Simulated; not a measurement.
# PBO4, BLYP: a self-consistent calculation at fixed positions

Program: an electronic-structure code (development build), plane waves with its own PAW datasets. The cell is a known structure type with other elements put in, at an estimated volume, with no exact symmetry. It was generated, and needn't be a real material.

## Input

Lengths are in Å, energies in eV and positions fractional. Keys for the starting density, mixing and convergence are left out.

```yaml
crystal:
  lattice:
    - [0.07944054, 4.20458956, -0.01791123]
    - [4.2115133, 0.07944054, -0.02296451]
    - [2.16307641, 2.15574237, -3.2736511]
  atoms:
    - { symbol: P, position: [0.002732, 0.011353, 0.982636] }
    - { symbol: B, position: [0.763192, 0.259063, 0.500702] }
    - { symbol: O, position: [0.388628, 0.282551, 0.743489] }
    - { symbol: O, position: [0.703297, 0.120556, 0.266947] }
    - { symbol: O, position: [0.858948, 0.000576, 0.728701] }
    - { symbol: O, position: [0.022701, 0.607776, 0.260814] }
kpoints:
  mp_grid: { grid: [5, 5, 6], shift: [0.0, 0.5, 0.5] }
magnetization:
  spin_polarized: false
scf:
  occupations: { method: fermi_dirac }
  lower_state_search: "off"
hamiltonian:
  pseudopotentials: { kind: paw }
  xc: blyp
basis:
  ecutwfc: 420
```

## Result

- Free energy: -3196.2310 eV per cell, -532.7052 eV per atom (its zero depends on the PAW datasets)
- Energy extrapolated to zero smearing: -3196.2310 eV per cell
- Valence electrons: 32
- k-points at the start of the run: 75
- Spin: not polarised

Electrons near each atom are the smooth valence density's integral over a sphere (radii in Å: P 1.39, B 1.15, O 0.95). The spheres may overlap, only waves up to 11 Å⁻¹ are summed, and the values aren't ionic charges.

| Atom | Electrons |
|---|---|
| P 1 | 9.65 |
| B 2 | 6.00 |
| O 3 | 6.10 |
| O 4 | 6.01 |
| O 5 | 6.20 |
| O 6 | 6.10 |

Long-wave Fourier components of the smooth valence density, as its integral over the cell times exp(-iG·r), in electrons:

| h k l | d, Å | Re | Im |
|---|---|---|---|
| 0 1 1 | 3.551 | 5.88 | 5.93 |
| 1 0 1 | 3.543 | 4.78 | -6.16 |
| 0 1 0 | 3.517 | 5.52 | -6.64 |
| 1 0 0 | 3.517 | 4.85 | 5.98 |
| 0 0 1 | 3.253 | -1.15 | 0.16 |
| 1 1 1 | 3.031 | -0.03 | 0.68 |
| 1 -1 0 | 2.919 | -1.06 | 0.79 |
| 1 1 2 | 2.233 | 1.61 | -12.0 |
| 1 1 0 | 2.203 | 0.95 | 11.3 |
| 1 -1 -1 | 2.175 | 1.88 | -11.2 |
| 1 -1 1 | 2.171 | 0.64 | 10.5 |
| 0 2 1 | 2.104 | -7.03 | -0.24 |
| 2 0 1 | 2.101 | -7.99 | -0.95 |
| 0 1 2 | 1.936 | -1.97 | 2.08 |

This state isn't known to be the ground state.
